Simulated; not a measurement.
# Fe2Nb2O8, PBE +U: a self-consistent calculation at fixed positions

Program: an electronic-structure code (development build), plane waves with its own PAW datasets. The cell matches entry 2002235 of the Crystallography Open Database, at 0.963 times its volume per atom.

## Input

Lengths are in Å, energies in eV and positions fractional. Keys for the starting density, mixing and convergence are left out.

```yaml
crystal:
  lattice:
    - [4.92899392, 0.0, 0.0]
    - [0.0, 5.53623176, 0.0]
    - [-0.00479866, 0.0, 4.57847452]
  atoms:
    - { symbol: Fe, position: [0.25, 0.6687, 0.5] }
    - { symbol: Fe, position: [0.75, 0.3313, 0.5] }
    - { symbol: Nb, position: [0.25, 0.1824, 0.0] }
    - { symbol: Nb, position: [0.75, 0.8176, 0.0] }
    - { symbol: O, position: [0.919, 0.116, 0.767] }
    - { symbol: O, position: [0.581, 0.116, 0.233] }
    - { symbol: O, position: [0.081, 0.884, 0.233] }
    - { symbol: O, position: [0.419, 0.884, 0.767] }
    - { symbol: O, position: [0.418, 0.384, 0.738] }
    - { symbol: O, position: [0.082, 0.384, 0.262] }
    - { symbol: O, position: [0.582, 0.616, 0.262] }
    - { symbol: O, position: [0.918, 0.616, 0.738] }
kpoints:
  mp_grid: { grid: [4, 3, 4], shift: [0.0, 0.5, 0.5] }
magnetization:
  spin_polarized: true
scf:
  occupations: { method: fermi_dirac }
hamiltonian:
  pseudopotentials: { kind: paw }
  xc: pbe
  hubbard:
    projectors: all-electron-ortho-atomic
    sites: [{ species: Fe, l: d, u_eff: 2.89 }]
basis:
  ecutwfc: 420
```

## Result

- Free energy: -22606.9601 eV per cell, -1883.9133 eV per atom (its zero depends on the PAW datasets)
- Energy extrapolated to zero smearing: -22606.9601 eV per cell
- Valence electrons: 106
- k-points at the start of the run: 24 (the crystal's symmetry wasn't imposed)
- Spin: collinear
- Total spin moment of the cell: about 0.0 μB

Electrons near each atom are the smooth valence density's integral over a sphere (radii in Å: Fe 1.40, Nb 1.40, O 0.95). The spheres may overlap, only waves up to 11 Å⁻¹ are summed, and the values aren't ionic charges. The spin moments are the program's own, from other spheres that don't overlap.

| Atom | Electrons | Spin moment, μB |
|---|---|---|
| Fe 1 | 16.00 | 3.77 |
| Fe 2 | 16.00 | -3.77 |
| Nb 3 | 12.33 | -0.01 |
| Nb 4 | 12.33 | 0.01 |
| O 5 | 5.80 | -0.10 |
| O 6 | 5.80 | -0.10 |
| O 7 | 5.80 | 0.10 |
| O 8 | 5.80 | 0.10 |
| O 9 | 5.82 | -0.02 |
| O 10 | 5.82 | -0.02 |
| O 11 | 5.82 | 0.02 |
| O 12 | 5.82 | 0.02 |

Long-wave Fourier components of the smooth valence density, as its integral over the cell times exp(-iG·r), in electrons:

| h k l | d, Å | Re | Im |
|---|---|---|---|
| 0 1 0 | 5.536 | -5.21 | 0.00 |
| 0 0 1 | 4.579 | -7.33 | 0.00 |
| 1 1 0 | 3.681 | 6.78 | 0.00 |
| 1 -1 0 | 3.681 | -6.78 | 0.00 |
| 0 1 1 | 3.528 | 20.7 | 0.00 |
| 0 1 -1 | 3.528 | 20.7 | 0.00 |
| 1 1 -1 | 2.870 | -29.4 | 0.00 |
| 1 -1 -1 | 2.870 | 29.4 | 0.00 |
| 1 1 1 | 2.868 | -29.4 | 0.00 |
| 1 -1 1 | 2.868 | 29.4 | 0.00 |
| 0 2 0 | 2.768 | -15.4 | 0.00 |
| 2 0 0 | 2.465 | -14.1 | 0.00 |
| 1 2 0 | 2.414 | -9.53 | 0.00 |
| 1 -2 0 | 2.414 | 9.53 | 0.00 |

This state isn't known to be the ground state.
